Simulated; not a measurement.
# Cu6IrAs7, r2SCAN: a self-consistent calculation at fixed positions

Program: an electronic-structure code (development build), plane waves with its own PAW datasets. The cell is a crystal's, with a point defect. It was generated, and needn't be a real material.

## Input

Lengths are in Å, energies in eV and positions fractional. Keys for the starting density, mixing and convergence are left out.

```yaml
crystal:
  lattice:
    - [-1.713013, 6.657183, 6.828422]
    - [3.402009, 0.008856, -0.014825]
    - [1.746662, 6.579334, -6.743732]
  atoms:
    - { symbol: Cu, position: [0.707106, 0.69861, 0.320251] }
    - { symbol: Cu, position: [0.313111, 0.218687, 0.711784] }
    - { symbol: Ir, position: [0.779116, 0.304981, 0.197595] }
    - { symbol: As, position: [0.18002, 0.748209, 0.778963] }
    - { symbol: As, position: [0.11313, 0.069467, 0.109227] }
    - { symbol: As, position: [0.863887, 0.024831, 0.900927] }
    - { symbol: As, position: [0.352548, 0.160274, 0.112064] }
    - { symbol: As, position: [0.920154, 0.170009, 0.631904] }
    - { symbol: As, position: [0.615372, 0.890611, 0.918509] }
    - { symbol: As, position: [0.101696, 0.815257, 0.363284] }
    - { symbol: Cu, position: [0.413669, 0.504352, 0.259914] }
    - { symbol: Cu, position: [0.721563, 0.623575, 0.58977] }
    - { symbol: Cu, position: [0.552099, 0.419629, 0.7543] }
    - { symbol: Cu, position: [0.241083, 0.422421, 0.418985] }
kpoints:
  mp_grid: { grid: [2, 6, 2], shift: [0.0, 0.0, 0.0] }
magnetization:
  spin_polarized: false
scf:
  occupations: { method: fermi_dirac }
  lower_state_search: "off"
hamiltonian:
  pseudopotentials: { kind: paw }
  xc: r2scan
basis:
  ecutwfc: 500
```

## Result

- Free energy: -85773.1202 eV per cell, -6126.6514 eV per atom (its zero depends on the PAW datasets)
- Energy extrapolated to zero smearing: -85772.9387 eV per cell
- Valence electrons: 236
- k-points at the start of the run: 16
- Spin: not polarised

Electrons near each atom are the smooth valence density's integral over a sphere (radii in Å: Cu 1.40, Ir 1.40, As 1.40). The spheres may overlap, only waves up to 11 Å⁻¹ are summed, and the values aren't ionic charges.

| Atom | Electrons |
|---|---|
| Cu 1 | 19.05 |
| Cu 2 | 19.07 |
| Ir 3 | 15.90 |
| As 4 | 14.39 |
| As 5 | 14.01 |
| As 6 | 13.88 |
| As 7 | 14.43 |
| As 8 | 13.78 |
| As 9 | 14.02 |
| As 10 | 14.28 |
| Cu 11 | 18.82 |
| Cu 12 | 18.36 |
| Cu 13 | 18.63 |
| Cu 14 | 18.84 |

Long-wave Fourier components of the smooth valence density, as its integral over the cell times exp(-iG·r), in electrons:

| h k l | d, Å | Re | Im |
|---|---|---|---|
| 1 0 0 | 9.532 | -13.5 | -2.33 |
| 0 0 1 | 9.410 | -9.72 | -2.28 |
| 1 0 -1 | 6.778 | 2.04 | 6.13 |
| 1 0 1 | 6.618 | -16.5 | -1.14 |
| 2 0 0 | 4.766 | -49.9 | -6.46 |
| 0 0 2 | 4.705 | -53.5 | 1.37 |
| 2 0 -1 | 4.293 | 19.0 | -8.03 |
| 1 0 -2 | 4.260 | 24.7 | 11.6 |
| 2 0 1 | 4.211 | 26.6 | 18.8 |
| 1 0 2 | 4.179 | 28.6 | 7.36 |
| 2 0 -2 | 3.389 | -31.4 | -7.80 |
| 2 0 2 | 3.309 | 27.9 | -10.6 |
| 1 -1 -1 | 3.306 | -22.3 | 6.27 |
| 0 1 1 | 3.299 | 51.6 | 1.31 |

This state isn't known to be the ground state.
